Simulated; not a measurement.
# Se4SnCu2Hg, r2SCAN: a self-consistent calculation at fixed positions

Program: an electronic-structure code (development build), plane waves with its own PAW datasets. The cell is a crystal's, with a point defect. It was generated, and needn't be a real material. It carries a charge of -2 e.

## Input

Lengths are in Å, energies in eV and positions fractional. Keys for the starting density, mixing and convergence are left out.

```yaml
crystal:
  lattice:
    - [-0.129635, 5.713212, -0.12333]
    - [5.793035, -0.129635, -0.10424]
    - [2.933797, 2.912583, -6.013033]
  atoms:
    - { symbol: Se, position: [0.473652, 0.460586, 0.031893] }
    - { symbol: Se, position: [0.416532, 0.418796, 0.729607] }
    - { symbol: Se, position: [0.613746, 0.089998, 0.2953] }
    - { symbol: Se, position: [0.88403, 0.871784, 0.740797] }
    - { symbol: Sn, position: [0.12232, 0.645665, 0.255699] }
    - { symbol: Cu, position: [0.759964, 0.245131, 0.492429] }
    - { symbol: Cu, position: [0.246171, 0.712922, 0.504442] }
    - { symbol: Hg, position: [0.001948, 0.015064, 0.980605] }
kpoints:
  mp_grid: { grid: [4, 4, 3], shift: [0.5, 0.5, 0.0] }
magnetization:
  spin_polarized: false
scf:
  occupations: { method: fermi_dirac }
  lower_state_search: "off"
hamiltonian:
  pseudopotentials: { kind: paw }
  xc: r2scan
total_charge: -2
basis:
  ecutwfc: 500
```

## Result

- Free energy: -55021.5794 eV per cell, -6877.6974 eV per atom (its zero depends on the PAW datasets)
- Energy extrapolated to zero smearing: -55021.5312 eV per cell
- Valence electrons: 138
- k-points at the start of the run: 24
- Spin: not polarised

Electrons near each atom are the smooth valence density's integral over a sphere (radii in Å: Se 1.40, Sn 1.40, Cu 1.40, Hg 1.40). The spheres may overlap, only waves up to 11 Å⁻¹ are summed, and the values aren't ionic charges.

| Atom | Electrons |
|---|---|
| Se 1 | 15.13 |
| Se 2 | 15.24 |
| Se 3 | 15.22 |
| Se 4 | 15.22 |
| Sn 5 | 12.59 |
| Cu 6 | 18.67 |
| Cu 7 | 18.79 |
| Hg 8 | 18.87 |

Long-wave Fourier components of the smooth valence density, as the integral over the cell of the density times exp(-iG·r), in electrons:

| h k l | d, Å | Re | Im |
|---|---|---|---|
| 0 0 1 | 5.892 | -11.0 | 1.72 |
| 0 1 1 | 5.271 | 1.79 | -4.52 |
| 1 0 1 | 5.224 | 4.80 | 0.73 |
| 0 1 0 | 5.120 | 2.20 | -0.61 |
| 1 0 0 | 5.050 | 0.78 | 0.96 |
| 1 -1 0 | 4.159 | -1.40 | 4.75 |
| 1 1 1 | 3.972 | -6.35 | 2.31 |
| 1 -1 1 | 3.406 | 57.5 | 38.1 |
| 1 -1 -1 | 3.390 | 55.9 | -48.0 |
| 1 1 2 | 3.381 | 48.3 | -36.9 |
| 0 1 2 | 3.307 | 2.42 | 5.54 |
| 1 0 2 | 3.303 | -1.07 | 0.67 |
| 1 1 0 | 3.212 | 56.9 | 47.0 |
| 0 1 -1 | 3.196 | 6.90 | 0.41 |

This state isn't known to be the ground state.
